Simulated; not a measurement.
# Pt6Nb2, PBE: a self-consistent calculation at fixed positions

Program: an electronic-structure code (development build), plane waves with its own PAW datasets. The cell is a known structure type with other elements put in, at an estimated volume. It was generated, and needn't be a real material.

## Input

Lengths are in Å, energies in eV and positions fractional. Keys for the starting density, mixing and convergence are left out.

```yaml
crystal:
  lattice:
    - [8.04285278, 0.0, 0.0]
    - [0.0, 4.02142639, 0.0]
    - [0.0, 0.0, 4.02142639]
  atoms:
    - { symbol: Pt, position: [0.0, 0.5, 0.5] }
    - { symbol: Pt, position: [0.5, 0.5, 0.5] }
    - { symbol: Pt, position: [0.25, 0.0, 0.5] }
    - { symbol: Pt, position: [0.75, 0.0, 0.5] }
    - { symbol: Pt, position: [0.25, 0.5, 0.0] }
    - { symbol: Pt, position: [0.75, 0.5, 0.0] }
    - { symbol: Nb, position: [0.0, 0.0, 0.0], spin: 1, spin_axis: [1.0, 0.0, 0.0] }
    - { symbol: Nb, position: [0.5, 0.0, 0.0], spin: 1, spin_axis: [1.0, 0.0, 0.0] }
kpoints:
  mp_grid: { grid: [3, 5, 5], shift: [0.5, 0.0, 0.0] }
magnetization:
  noncollinear: true
  spin_orbit: false
scf:
  occupations: { method: cold, width: 0.1236 }
hamiltonian:
  pseudopotentials: { kind: paw }
  xc: pbe
basis:
  ecutwfc: 420
```

## Result

- Free energy: -84246.8009 eV per cell, -10530.8501 eV per atom (its zero depends on the PAW datasets)
- Energy extrapolated to zero smearing: -84246.7929 eV per cell
- Valence electrons: 134
- k-points at the start of the run: 12
- Spin: spinor wavefunctions
- Total spin moment of the cell: about (1.4, 0.0, 0.0) μB

Electrons near each atom are the smooth valence density's integral over a sphere (radii in Å: Pt 1.40, Nb 1.40). The spheres may overlap, only waves up to 11 Å⁻¹ are summed, and the values aren't ionic charges. The spin moments are the program's own, under a smooth weight round each atom that overlaps its neighbours', so an atom can show some of a neighbour's spin and they needn't add up to the total.

| Atom | Electrons | Spin moment (x, y, z), μB |
|---|---|---|
| Pt 1 | 17.06 | 0.05, 0.00, 0.00 |
| Pt 2 | 17.06 | 0.05, 0.00, 0.00 |
| Pt 3 | 17.06 | 0.05, 0.00, 0.00 |
| Pt 4 | 17.06 | 0.05, 0.00, 0.00 |
| Pt 5 | 17.06 | 0.05, 0.00, 0.00 |
| Pt 6 | 17.06 | 0.05, 0.00, 0.00 |
| Nb 7 | 11.26 | 0.38, 0.00, 0.00 |
| Nb 8 | 11.26 | 0.38, 0.00, 0.00 |

Long-wave Fourier components of the smooth valence density, as the integral over the cell of the density times exp(-iG·r), in electrons:

| h k l | d, Å | Re | Im |
|---|---|---|---|
| 0 0 1 | 4.021 | -9.35 | 0.00 |
| 0 1 0 | 4.021 | -9.35 | 0.00 |
| 2 0 0 | 4.021 | -9.35 | 0.00 |
| 0 1 1 | 2.844 | -7.97 | 0.00 |
| 0 1 -1 | 2.844 | -7.97 | 0.00 |
| 2 0 1 | 2.844 | -7.97 | 0.00 |
| 2 0 -1 | 2.844 | -7.97 | 0.00 |
| 2 1 0 | 2.844 | -7.97 | 0.00 |
| 2 -1 0 | 2.844 | -7.97 | 0.00 |
| 2 1 1 | 2.322 | 57.7 | 0.00 |
| 2 1 -1 | 2.322 | 57.7 | 0.00 |
| 2 -1 1 | 2.322 | 57.7 | 0.00 |
| 2 -1 -1 | 2.322 | 57.7 | 0.00 |
| 0 0 2 | 2.011 | 45.8 | 0.00 |

This state isn't known to be the ground state.
